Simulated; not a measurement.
# BiCsF6, r2SCAN: a self-consistent calculation at fixed positions

Program: an electronic-structure code (development build), plane waves with its own PAW datasets. The cell is a known structure type with other elements put in, then strained and with its atoms displaced. It was generated, and needn't be a real material.

## Input

Lengths are in Å, energies in eV and positions fractional. Keys for the starting density, mixing and convergence are left out.

```yaml
crystal:
  lattice:
    - [3.872357, 2.183889, 2.728706]
    - [-3.928059, 2.313377, 2.70076]
    - [0.084289, -4.764342, 2.940829]
  atoms:
    - { symbol: Bi, position: [0.003079, 0.009879, 0.999459] }
    - { symbol: Cs, position: [0.49796, 0.495881, 0.4872] }
    - { symbol: F, position: [0.713596, 0.783602, 0.107699] }
    - { symbol: F, position: [0.112613, 0.715062, 0.796019] }
    - { symbol: F, position: [0.798969, 0.093087, 0.710298] }
    - { symbol: F, position: [0.292189, 0.208909, 0.902898] }
    - { symbol: F, position: [0.898133, 0.274074, 0.213461] }
    - { symbol: F, position: [0.222933, 0.889726, 0.288221] }
kpoints:
  mp_grid: { grid: [4, 4, 3], shift: [0.0, 0.5, 0.5] }
magnetization:
  spin_polarized: false
scf:
  occupations: { method: fermi_dirac }
  lower_state_search: "off"
hamiltonian:
  pseudopotentials: { kind: paw }
  xc: r2scan
basis:
  ecutwfc: 500
```

## Result

- Free energy: -22956.8505 eV per cell, -2869.6063 eV per atom (its zero depends on the PAW datasets)
- Energy extrapolated to zero smearing: -22956.8505 eV per cell
- Valence electrons: 66
- k-points at the start of the run: 24
- Spin: not polarised

Electrons near each atom are the smooth valence density's integral over a sphere (radii in Å: Bi 1.40, Cs 1.40, F 0.96). The spheres may overlap, only waves up to 11 Å⁻¹ are summed, and the values aren't ionic charges.

| Atom | Electrons |
|---|---|
| Bi 1 | 13.52 |
| Cs 2 | 6.69 |
| F 3 | 6.72 |
| F 4 | 6.73 |
| F 5 | 6.73 |
| F 6 | 6.77 |
| F 7 | 6.78 |
| F 8 | 6.69 |

Long-wave Fourier components of the smooth valence density, as the integral over the cell of the density times exp(-iG·r), in electrons:

| h k l | d, Å | Re | Im |
|---|---|---|---|
| 0 0 1 | 5.543 | 16.1 | -0.95 |
| 0 1 0 | 5.232 | 16.5 | -0.21 |
| 1 0 0 | 5.172 | 15.4 | -0.82 |
| 0 1 -1 | 4.062 | 11.1 | -0.88 |
| 1 0 -1 | 3.948 | 10.6 | -1.45 |
| 1 -1 0 | 3.899 | 10.9 | 1.06 |
| 1 0 1 | 3.634 | 15.4 | 0.18 |
| 0 1 1 | 3.591 | 14.9 | 0.04 |
| 1 1 0 | 3.491 | 15.5 | -0.74 |
| 1 -1 1 | 3.234 | 11.9 | -0.09 |
| 1 1 -1 | 3.157 | 11.6 | -0.67 |
| 1 -1 -1 | 3.146 | 11.4 | -0.45 |
| 1 1 1 | 2.786 | -20.0 | -0.31 |
| 0 0 2 | 2.772 | -5.84 | 0.70 |

This state isn't known to be the ground state.
